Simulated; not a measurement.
# Cs2Co2Cl6, PBE: a self-consistent calculation at fixed positions

Program: an electronic-structure code (development build), plane waves with its own PAW datasets. The cell is strained, with displaced atoms. It was generated, and needn't be a real material.

## Input

Lengths are in Å, energies in eV and positions fractional. Keys for the starting density, mixing and convergence are left out.

```yaml
crystal:
  lattice:
    - [7.384023, 0.019733, 0.080949]
    - [-3.674923, 6.434483, -0.102133]
    - [0.067794, -0.059627, 6.213357]
  atoms:
    - { symbol: Cs, position: [0.325566, 0.666927, 0.74763] }
    - { symbol: Cs, position: [0.661191, 0.350676, 0.254734] }
    - { symbol: Co, position: [0.000949, 0.004255, 0.997662] }
    - { symbol: Co, position: [0.001606, 0.995146, 0.506463] }
    - { symbol: Cl, position: [0.141259, 0.836902, 0.26055] }
    - { symbol: Cl, position: [0.310882, 0.158218, 0.740273] }
    - { symbol: Cl, position: [0.157011, 0.313712, 0.246462] }
    - { symbol: Cl, position: [0.850133, 0.158541, 0.749414] }
    - { symbol: Cl, position: [0.693906, 0.839138, 0.249035] }
    - { symbol: Cl, position: [0.851106, 0.697233, 0.751186] }
kpoints:
  mp_grid: { grid: [3, 3, 3], shift: [0.5, 0.5, 0.0] }
magnetization:
  spin_polarized: false
scf:
  occupations: { method: cold, width: 0.1438 }
  lower_state_search: "off"
hamiltonian:
  pseudopotentials: { kind: paw }
  xc: pbe
basis:
  ecutwfc: 420
```

## Result

- Free energy: -28080.6407 eV per cell, -2808.0641 eV per atom (its zero depends on the PAW datasets)
- Energy extrapolated to zero smearing: -28080.6091 eV per cell
- Valence electrons: 94
- k-points at the start of the run: 14
- Spin: not polarised

Electrons near each atom are the smooth valence density's integral over a sphere (radii in Å: Cs 1.40, Co 1.39, Cl 1.28). The spheres may overlap, only waves up to 11 Å⁻¹ are summed, and the values aren't ionic charges.

| Atom | Electrons |
|---|---|
| Cs 1 | 6.66 |
| Cs 2 | 6.67 |
| Co 3 | 16.11 |
| Co 4 | 16.17 |
| Cl 5 | 6.18 |
| Cl 6 | 6.18 |
| Cl 7 | 6.16 |
| Cl 8 | 6.18 |
| Cl 9 | 6.17 |
| Cl 10 | 6.19 |

Long-wave Fourier components of the smooth valence density, as its integral over the cell times exp(-iG·r), in electrons:

| h k l | d, Å | Re | Im |
|---|---|---|---|
| 0 1 0 | 6.443 | 32.6 | 0.76 |
| 1 0 0 | 6.421 | 34.6 | -0.45 |
| 1 -1 0 | 6.390 | 34.9 | -1.05 |
| 0 0 1 | 6.211 | -0.86 | 0.84 |
| 1 -1 1 | 4.519 | -1.92 | 1.28 |
| 0 1 -1 | 4.516 | 0.74 | -2.68 |
| 1 0 1 | 4.486 | 2.22 | 1.56 |
| 1 0 -1 | 4.444 | -1.99 | -0.54 |
| 0 1 1 | 4.429 | -1.22 | 1.00 |
| 1 -1 -1 | 4.392 | 2.16 | 1.97 |
| 1 1 0 | 3.722 | 27.1 | 0.67 |
| 1 -2 0 | 3.704 | 26.9 | 0.30 |
| 2 -1 0 | 3.691 | 27.3 | 0.52 |
| 0 2 0 | 3.222 | 10.7 | 0.67 |

This state isn't known to be the ground state.
